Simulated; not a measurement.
# Y4Zn2Si4C2, a composed functional +U: a self-consistent calculation at fixed positions

Program: an electronic-structure code (development build), plane waves with its own PAW datasets. The cell is a known structure type with other elements put in, at an estimated volume. It was generated, and needn't be a real material.

## Input

Lengths are in Å, energies in eV and positions fractional. Keys for the starting density, mixing and convergence are left out.

```yaml
crystal:
  lattice:
    - [7.03545, 0.0, 0.0]
    - [0.0, 7.03545, 0.0]
    - [0.0, 0.0, 4.246265]
  atoms:
    - { symbol: "Y", position: [0.17653, 0.67653, 0.5] }
    - { symbol: "Y", position: [0.32347, 0.17653, 0.5] }
    - { symbol: "Y", position: [0.82347, 0.32347, 0.5] }
    - { symbol: "Y", position: [0.67653, 0.82347, 0.5] }
    - { symbol: Zn, position: [0.0, 0.0, 0.0] }
    - { symbol: Zn, position: [0.5, 0.5, 0.0] }
    - { symbol: Si, position: [0.62546, 0.12546, 0.0] }
    - { symbol: Si, position: [0.87454, 0.62546, 0.0] }
    - { symbol: Si, position: [0.37454, 0.87454, 0.0] }
    - { symbol: Si, position: [0.12546, 0.37454, 0.0] }
    - { symbol: C, position: [0.0, 0.0, 0.5] }
    - { symbol: C, position: [0.5, 0.5, 0.5] }
kpoints:
  mp_grid: { grid: [3, 3, 4], shift: [0.5, 0.5, 0.0] }
magnetization:
  spin_polarized: false
scf:
  occupations: { method: fermi_dirac, width: 0.0383 }
  lower_state_search: "off"
hamiltonian:
  pseudopotentials: { kind: paw }
  xc: { exchange: b88, correlation: lyp }
  hubbard:
    projectors: all-electron-ortho-atomic
    sites: [{ species: C, l: p, u_eff: 1.67 }]
basis:
  ecutwfc: 420
```

## Result

- Free energy: -25162.8389 eV per cell, -2096.9032 eV per atom (its zero depends on the PAW datasets)
- Energy extrapolated to zero smearing: -25162.8276 eV per cell
- Valence electrons: 92
- k-points at the start of the run: 9
- Spin: not polarised

Electrons near each atom are the smooth valence density's integral over a sphere (radii in Å: Y 1.40, Zn 1.40, Si 1.40, C 1.06). The spheres may overlap, only waves up to 11 Å⁻¹ are summed, and the values aren't ionic charges.

| Atom | Electrons |
|---|---|
| Y 1 | 8.99 |
| Y 2 | 8.99 |
| Y 3 | 8.99 |
| Y 4 | 8.99 |
| Zn 5 | 11.47 |
| Zn 6 | 11.47 |
| Si 7 | 3.37 |
| Si 8 | 3.37 |
| Si 9 | 3.37 |
| Si 10 | 3.37 |
| C 11 | 3.62 |
| C 12 | 3.62 |

Eigenvalues of the Hubbard occupation matrices (for one spin):

- C 11 2p: 0.55 0.62 0.62
- C 12 2p: 0.55 0.62 0.62

Long-wave Fourier components of the smooth valence density, as its integral over the cell times exp(-iG·r), in electrons:

| h k l | d, Å | Re | Im |
|---|---|---|---|
| 1 1 0 | 4.975 | 15.9 | 0.00 |
| 1 -1 0 | 4.975 | 15.9 | 0.00 |
| 0 0 1 | 4.246 | -7.41 | 0.00 |
| 0 2 0 | 3.518 | 8.84 | 0.00 |
| 2 0 0 | 3.518 | 8.84 | 0.00 |
| 1 1 1 | 3.230 | 14.0 | 0.00 |
| 1 1 -1 | 3.230 | 14.0 | 0.00 |
| 1 -1 1 | 3.230 | 14.0 | 0.00 |
| 1 -1 -1 | 3.230 | 14.0 | 0.00 |
| 1 2 0 | 3.146 | -12.1 | 0.00 |
| 1 -2 0 | 3.146 | 12.1 | 0.00 |
| 2 1 0 | 3.146 | 12.1 | 0.00 |
| 2 -1 0 | 3.146 | -12.1 | 0.00 |
| 0 2 1 | 2.709 | 22.8 | 0.00 |

This state isn't known to be the ground state.
